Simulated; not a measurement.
# H12Ga4, PBE: a self-consistent calculation at fixed positions

Program: an electronic-structure code (development build), plane waves with its own PAW datasets. The cell is a known structure type with other elements put in, then strained and with its atoms displaced. It was generated, and needn't be a real material.

## Input

Lengths are in Å, energies in eV and positions fractional. Keys for the starting density, mixing and convergence are left out.

```yaml
crystal:
  lattice:
    - [6.072301, 0.011388, 0.048858]
    - [0.007234, 3.853598, 0.023915]
    - [-2.245806, 0.040136, 7.11939]
  atoms:
    - { symbol: H, position: [0.321242, 0.256755, 0.208818] }
    - { symbol: H, position: [0.671992, 0.765771, 0.28813] }
    - { symbol: H, position: [0.665535, 0.749244, 0.787715] }
    - { symbol: H, position: [0.345956, 0.231311, 0.703738] }
    - { symbol: H, position: [0.313088, 0.741333, 0.949029] }
    - { symbol: H, position: [0.671054, 0.217488, 0.535472] }
    - { symbol: H, position: [0.671512, 0.28265, 0.043504] }
    - { symbol: H, position: [0.31758, 0.740894, 0.446423] }
    - { symbol: Ga, position: [0.211186, 0.983539, 0.062025] }
    - { symbol: Ga, position: [0.801665, 0.484007, 0.452605] }
    - { symbol: Ga, position: [0.812556, 0.006581, 0.95972] }
    - { symbol: Ga, position: [0.215167, 0.473921, 0.556488] }
    - { symbol: H, position: [0.978322, 0.24465, 0.899886] }
    - { symbol: H, position: [0.997319, 0.707094, 0.616852] }
    - { symbol: H, position: [0.99446, 0.778034, 0.126699] }
    - { symbol: H, position: [0.988979, 0.293532, 0.366446] }
kpoints:
  mp_grid: { grid: [3, 5, 3], shift: [0.5, 0.0, 0.5] }
magnetization:
  spin_polarized: false
scf:
  occupations: { method: fermi_dirac }
  lower_state_search: "off"
hamiltonian:
  pseudopotentials: { kind: paw }
  xc: pbe
basis:
  ecutwfc: 420
```

## Result

- Free energy: -15318.2870 eV per cell, -957.3929 eV per atom (its zero depends on the PAW datasets)
- Energy extrapolated to zero smearing: -15318.2870 eV per cell
- Valence electrons: 64
- k-points at the start of the run: 23
- Spin: not polarised

Electrons near each atom are the smooth valence density's integral over a sphere (radii in Å: H 0.66, Ga 1.40). The spheres may overlap, only waves up to 11 Å⁻¹ are summed, and the values aren't ionic charges.

| Atom | Electrons |
|---|---|
| H 1 | 0.68 |
| H 2 | 0.65 |
| H 3 | 0.63 |
| H 4 | 0.71 |
| H 5 | 0.69 |
| H 6 | 0.68 |
| H 7 | 0.66 |
| H 8 | 0.68 |
| Ga 9 | 12.53 |
| Ga 10 | 12.57 |
| Ga 11 | 12.64 |
| Ga 12 | 12.52 |
| H 13 | 0.73 |
| H 14 | 0.69 |
| H 15 | 0.70 |
| H 16 | 0.69 |

Long-wave Fourier components of the smooth valence density, as its integral over the cell times exp(-iG·r), in electrons:

| h k l | d, Å | Re | Im |
|---|---|---|---|
| 0 0 1 | 7.137 | 0.04 | -1.16 |
| 1 0 0 | 5.806 | 13.5 | -0.56 |
| 1 0 -1 | 5.334 | 0.96 | 0.58 |
| 1 0 1 | 3.970 | 1.15 | -0.28 |
| 0 1 0 | 3.853 | -0.07 | -2.05 |
| 0 0 2 | 3.568 | 31.5 | -2.90 |
| 1 0 -2 | 3.538 | 32.1 | 1.10 |
| 0 1 1 | 3.408 | 37.1 | 1.16 |
| 0 1 -1 | 3.373 | 35.6 | 4.41 |
| 1 1 0 | 3.221 | 1.49 | -0.55 |
| 1 -1 0 | 3.200 | -0.31 | 0.31 |
| 1 -1 -1 | 3.127 | 20.1 | -1.77 |
| 1 1 -1 | 3.120 | 23.5 | 1.13 |
| 2 0 -1 | 3.015 | 1.39 | -0.13 |

This state isn't known to be the ground state.
